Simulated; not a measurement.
# Pr2Ni2SiC, PBE: a self-consistent calculation at fixed positions

Program: an electronic-structure code (development build), plane waves with its own PAW datasets. The cell is a known structure type with other elements put in, at an estimated volume. It was generated, and needn't be a real material.

## Input

Lengths are in Å, energies in eV and positions fractional. Keys for the starting density, mixing and convergence are left out.

```yaml
crystal:
  lattice:
    - [-1.98042814, 3.02123365, 4.4475159]
    - [3.96085728, 0.0, 0.0]
    - [1.98042814, 3.02123365, -4.4475159]
  atoms:
    - { symbol: Pr, position: [0.30991, 0.80991, 0.69009], spin: 2.0 }
    - { symbol: Pr, position: [0.69009, 0.19009, 0.30991], spin: 2.0 }
    - { symbol: Ni, position: [0.7956, 0.5, 0.7956], spin: 2.0 }
    - { symbol: Ni, position: [0.2044, 0.5, 0.2044], spin: 2.0 }
    - { symbol: Si, position: [0.0, 0.0, 0.0] }
    - { symbol: C, position: [0.5, 0.5, 0.5] }
kpoints:
  mp_grid: { grid: [4, 5, 4], shift: [0.0, 0.5, 0.0] }
magnetization:
  spin_polarized: true
scf:
  occupations: { method: gaussian, width: 0.029 }
hamiltonian:
  pseudopotentials: { kind: paw }
  xc: pbe
basis:
  ecutwfc: 420
```

## Result

- Free energy: -26437.9837 eV per cell, -4406.3306 eV per atom (its zero depends on the PAW datasets)
- Energy extrapolated to zero smearing: -26437.9804 eV per cell
- Valence electrons: 70
- k-points at the start of the run: 42 (the crystal's symmetry wasn't imposed)
- Spin: collinear
- Total spin moment of the cell: about 4.7 μB

Electrons near each atom are the smooth valence density's integral over a sphere (radii in Å: Pr 1.40, Ni 1.38, Si 1.40, C 1.06). The spheres may overlap, only waves up to 11 Å⁻¹ are summed, and the values aren't ionic charges. The spin moments are the program's own, from other spheres that don't overlap.

| Atom | Electrons | Spin moment, μB |
|---|---|---|
| Pr 1 | 10.50 | 2.03 |
| Pr 2 | 10.50 | 2.03 |
| Ni 3 | 18.25 | 0.03 |
| Ni 4 | 18.25 | -0.02 |
| Si 5 | 3.53 | -0.03 |
| C 6 | 3.98 | 0.01 |

Long-wave Fourier components of the smooth valence density, as its integral over the cell times exp(-iG·r), in electrons:

| h k l | d, Å | Re | Im |
|---|---|---|---|
| 0 0 1 | 4.998 | 1.54 | 0.00 |
| 1 0 0 | 4.998 | 1.54 | 0.00 |
| 1 0 -1 | 4.447 | 24.5 | 0.00 |
| 0 1 0 | 3.618 | -25.4 | 0.00 |
| 1 -1 -1 | 3.618 | -25.4 | 0.00 |
| 0 1 1 | 3.313 | -16.8 | -0.01 |
| 1 -1 0 | 3.313 | -16.8 | -0.01 |
| 1 0 1 | 3.021 | -7.97 | 0.02 |
| 1 0 -2 | 2.662 | 14.3 | 0.00 |
| 2 0 -1 | 2.662 | 14.3 | 0.00 |
| 0 1 -1 | 2.657 | 2.33 | 0.01 |
| 1 1 0 | 2.657 | 2.33 | -0.01 |
| 1 -1 -2 | 2.657 | 2.33 | 0.01 |
| 2 -1 -1 | 2.657 | 2.33 | -0.01 |

This state isn't known to be the ground state. An open f shell has many self-consistent states, and a run often ends in a higher one.
